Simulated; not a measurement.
# Ag2Ga2Se4, PBE: a self-consistent calculation at fixed positions

Program: an electronic-structure code (development build), plane waves with its own PAW datasets. The cell is a known structure type with other elements put in, then strained and with its atoms displaced. It was generated, and needn't be a real material.

## Input

Lengths are in Å, energies in eV and positions fractional. Keys for the starting density, mixing and convergence are left out.

```yaml
crystal:
  lattice:
    - [-0.104061, 6.054157, -0.015006]
    - [6.090921, -0.104061, -0.057684]
    - [3.045034, 2.988472, -5.49744]
  atoms:
    - { symbol: Ag, position: [0.013115, 0.982151, 0.002448] }
    - { symbol: Ag, position: [0.726777, 0.239578, 0.520385] }
    - { symbol: Ga, position: [0.487668, 0.466509, 0.015687] }
    - { symbol: Ga, position: [0.243847, 0.748951, 0.492304] }
    - { symbol: Se, position: [0.380297, 0.433263, 0.739963] }
    - { symbol: Se, position: [0.579405, 0.126327, 0.27159] }
    - { symbol: Se, position: [0.898501, 0.811442, 0.751797] }
    - { symbol: Se, position: [0.182356, 0.596237, 0.248581] }
kpoints:
  mp_grid: { grid: [4, 4, 4], shift: [0.0, 0.0, 0.0] }
magnetization:
  spin_polarized: false
scf:
  occupations: { method: fermi_dirac }
  lower_state_search: "off"
hamiltonian:
  pseudopotentials: { kind: paw }
  xc: pbe
basis:
  ecutwfc: 420
```

## Result

- Free energy: -44626.4093 eV per cell, -5578.3012 eV per atom (its zero depends on the PAW datasets)
- Energy extrapolated to zero smearing: -44626.4072 eV per cell
- Valence electrons: 128
- k-points at the start of the run: 36
- Spin: not polarised

Electrons near each atom are the smooth valence density's integral over a sphere (radii in Å: Ag 1.40, Ga 1.40, Se 1.40). The spheres may overlap, only waves up to 11 Å⁻¹ are summed, and the values aren't ionic charges.

| Atom | Electrons |
|---|---|
| Ag 1 | 17.92 |
| Ag 2 | 17.99 |
| Ga 3 | 12.27 |
| Ga 4 | 12.28 |
| Se 5 | 15.14 |
| Se 6 | 15.14 |
| Se 7 | 15.12 |
| Se 8 | 15.13 |

Long-wave Fourier components of the smooth valence density, as the integral over the cell of the density times exp(-iG·r), in electrons:

| h k l | d, Å | Re | Im |
|---|---|---|---|
| 0 0 1 | 5.460 | -2.40 | 0.35 |
| 0 1 1 | 5.361 | -2.87 | 1.84 |
| 1 0 1 | 5.305 | 2.11 | 0.46 |
| 1 0 0 | 5.281 | -2.18 | -4.39 |
| 0 1 0 | 5.275 | -2.77 | -0.48 |
| 1 -1 0 | 4.367 | -0.51 | -5.58 |
| 1 1 1 | 4.220 | 0.71 | 0.77 |
| 1 -1 -1 | 3.427 | 42.1 | -42.4 |
| 1 -1 1 | 3.394 | 51.7 | 37.5 |
| 1 1 2 | 3.367 | 43.9 | -44.3 |
| 1 1 0 | 3.312 | 45.7 | 50.7 |
| 0 1 2 | 3.151 | 9.50 | -3.69 |
| 1 0 2 | 3.127 | 7.82 | 7.96 |
| 1 0 -1 | 3.112 | 13.4 | -12.1 |

This state isn't known to be the ground state.
